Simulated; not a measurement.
# Bi2O9SrTa2, r2SCAN: a self-consistent calculation at fixed positions

Program: an electronic-structure code (development build), plane waves with its own PAW datasets. The cell is strained, with displaced atoms. It was generated, and needn't be a real material.

## Input

Lengths are in Å, energies in eV and positions fractional. Keys for the starting density, mixing and convergence are left out.

```yaml
crystal:
  lattice:
    - [-2.13483079, 1.77274468, 12.67234643]
    - [1.816124, -2.12222867, 12.67715361]
    - [2.11011165, 2.09750953, -12.72693332]
  atoms:
    - { symbol: Bi, position: [0.19568645, 0.21061526, 0.00564916] }
    - { symbol: Bi, position: [0.78999808, 0.79187796, 0.98149642] }
    - { symbol: O, position: [0.50034263, 0.50463365, 0.00295575] }
    - { symbol: O, position: [0.35078309, 0.34424807, 0.99962929] }
    - { symbol: O, position: [0.65157784, 0.66351751, 0.01127052] }
    - { symbol: Sr, position: [0.99117989, 0.00240747, 0.9962467] }
    - { symbol: O, position: [0.74980326, 0.25375883, 0.49888545] }
    - { symbol: O, position: [0.24234146, 0.74856133, 0.48846573] }
    - { symbol: O, position: [0.57876137, 0.07121605, 0.49879338] }
    - { symbol: O, position: [0.07317769, 0.59043271, 0.51083472] }
    - { symbol: O, position: [0.41983554, 0.9331911, 0.50160121] }
    - { symbol: O, position: [0.93132181, 0.42657875, 0.50881251] }
    - { symbol: Ta, position: [0.41567685, 0.40718034, 0.0001006] }
    - { symbol: Ta, position: [0.58731082, 0.60006442, 0.01729444] }
kpoints:
  mp_grid: { grid: [5, 5, 7], shift: [0.5, 0.5, 0.5] }
magnetization:
  spin_polarized: false
scf:
  occupations: { method: fermi_dirac, width: 0.0483 }
  lower_state_search: "off"
hamiltonian:
  pseudopotentials: { kind: paw }
  xc: r2scan
basis:
  ecutwfc: 500
```

## Result

- Free energy: -53392.9671 eV per cell, -3813.7834 eV per atom (its zero depends on the PAW datasets)
- Energy extrapolated to zero smearing: -53392.9660 eV per cell
- Valence electrons: 120
- k-points at the start of the run: 88
- Spin: not polarised

Electrons near each atom are the smooth valence density's integral over a sphere (radii in Å: Bi 1.40, O 0.95, Sr 1.40, Ta 1.40). The spheres may overlap, only waves up to 11 Å⁻¹ are summed, and the values aren't ionic charges.

| Atom | Electrons |
|---|---|
| Bi 1 | 12.48 |
| Bi 2 | 12.55 |
| O 3 | 5.75 |
| O 4 | 6.02 |
| O 5 | 5.89 |
| Sr 6 | 8.05 |
| O 7 | 5.69 |
| O 8 | 5.69 |
| O 9 | 5.85 |
| O 10 | 5.87 |
| O 11 | 5.83 |
| O 12 | 5.86 |
| Ta 13 | 12.79 |
| Ta 14 | 12.61 |

Long-wave Fourier components of the smooth valence density, as the integral over the cell of the density times exp(-iG·r), in electrons:

| h k l | d, Å | Re | Im |
|---|---|---|---|
| 1 1 -1 | 12.668 | 1.89 | 0.54 |
| 2 2 -2 | 6.334 | 4.43 | -0.93 |
| 3 3 -3 | 4.223 | -20.8 | 0.11 |
| 1 0 -1 | 3.894 | -13.2 | -1.07 |
| 0 1 0 | 3.864 | -13.0 | 0.84 |
| 0 1 -1 | 3.841 | -13.1 | -0.76 |
| 1 0 0 | 3.809 | -13.0 | 0.62 |
| 2 1 -2 | 3.595 | -5.87 | 0.44 |
| 1 2 -2 | 3.555 | -4.29 | 0.96 |
| 1 2 -1 | 3.525 | -0.69 | 0.17 |
| 2 1 -1 | 3.481 | -3.32 | -0.19 |
| 4 4 -4 | 3.167 | -11.9 | -0.56 |
| 3 2 -3 | 3.142 | 27.9 | 1.70 |
| 2 3 -3 | 3.118 | 27.2 | 0.01 |

This state isn't known to be the ground state.
